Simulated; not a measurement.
# Sr2Ni2O4, PBE +U: a self-consistent calculation at fixed positions

Program: an electronic-structure code (development build), plane waves with its own PAW datasets. The cell is strained, with displaced atoms. It was generated, and needn't be a real material.

## Input

Lengths are in Å, energies in eV and positions fractional. Keys for the starting density, mixing and convergence are left out.

```yaml
crystal:
  lattice:
    - [3.574234, -0.038673, -0.02712]
    - [1.875467, -8.238886, 0.004691]
    - [0.029649, 0.008734, -3.623045]
  atoms:
    - { symbol: Sr, position: [0.324906, 0.340455, 0.800538] }
    - { symbol: Sr, position: [0.616756, 0.678791, 0.272936] }
    - { symbol: Ni, position: [0.002313, 0.899, 0.72768] }
    - { symbol: Ni, position: [0.980616, 0.114185, 0.251615] }
    - { symbol: O, position: [0.968225, 0.119877, 0.710619] }
    - { symbol: O, position: [0.018788, 0.875178, 0.260832] }
    - { symbol: O, position: [0.166328, 0.655279, 0.788016] }
    - { symbol: O, position: [0.773057, 0.383909, 0.215242] }
kpoints:
  mp_grid: { grid: [5, 3, 5], shift: [0.5, 0.5, 0.0] }
magnetization:
  spin_polarized: true
scf:
  occupations: { method: fermi_dirac, width: 0.0442 }
hamiltonian:
  pseudopotentials: { kind: paw }
  xc: pbe
  hubbard:
    projectors: all-electron-ortho-atomic
    sites: [{ species: Ni, l: d, u_eff: 2.76 }]
basis:
  ecutwfc: 420
```

## Result

- Free energy: -21037.8388 eV per cell, -2629.7299 eV per atom (its zero depends on the PAW datasets)
- Energy extrapolated to zero smearing: -21037.8319 eV per cell
- Valence electrons: 80
- k-points at the start of the run: 38
- Spin: collinear
- Total spin moment of the cell: about 0.4 μB

Electrons near each atom are the smooth valence density's integral over a sphere (radii in Å: Sr 1.40, Ni 1.38, O 0.95). The spheres may overlap, only waves up to 11 Å⁻¹ are summed, and the values aren't ionic charges. The spin moments are the program's own, from other spheres that don't overlap.

| Atom | Electrons | Spin moment, μB |
|---|---|---|
| Sr 1 | 8.23 | 0.00 |
| Sr 2 | 8.28 | 0.00 |
| Ni 3 | 18.79 | 0.07 |
| Ni 4 | 18.52 | 0.30 |
| O 5 | 5.84 | 0.03 |
| O 6 | 5.80 | -0.01 |
| O 7 | 5.64 | 0.00 |
| O 8 | 5.64 | -0.02 |

Long-wave Fourier components of the smooth valence density, as its integral over the cell times exp(-iG·r), in electrons:

| h k l | d, Å | Re | Im |
|---|---|---|---|
| 0 1 0 | 8.218 | 18.9 | 0.52 |
| 0 2 0 | 4.109 | -1.12 | 0.61 |
| 0 0 1 | 3.623 | -0.51 | -0.56 |
| 1 1 0 | 3.507 | 32.1 | 0.49 |
| 1 0 0 | 3.476 | 34.7 | 1.35 |
| 0 1 -1 | 3.321 | 4.46 | -3.42 |
| 0 1 1 | 3.309 | -14.0 | -1.25 |
| 1 2 0 | 3.023 | 9.76 | 0.97 |
| 1 -1 0 | 2.964 | 25.8 | 1.64 |
| 0 3 0 | 2.739 | -2.08 | -2.91 |
| 0 2 -1 | 2.724 | 14.6 | -0.47 |
| 0 2 1 | 2.711 | -16.7 | 1.98 |
| 1 1 1 | 2.538 | -25.1 | -0.31 |
| 1 0 1 | 2.529 | 10.7 | 0.81 |

This state isn't known to be the ground state.
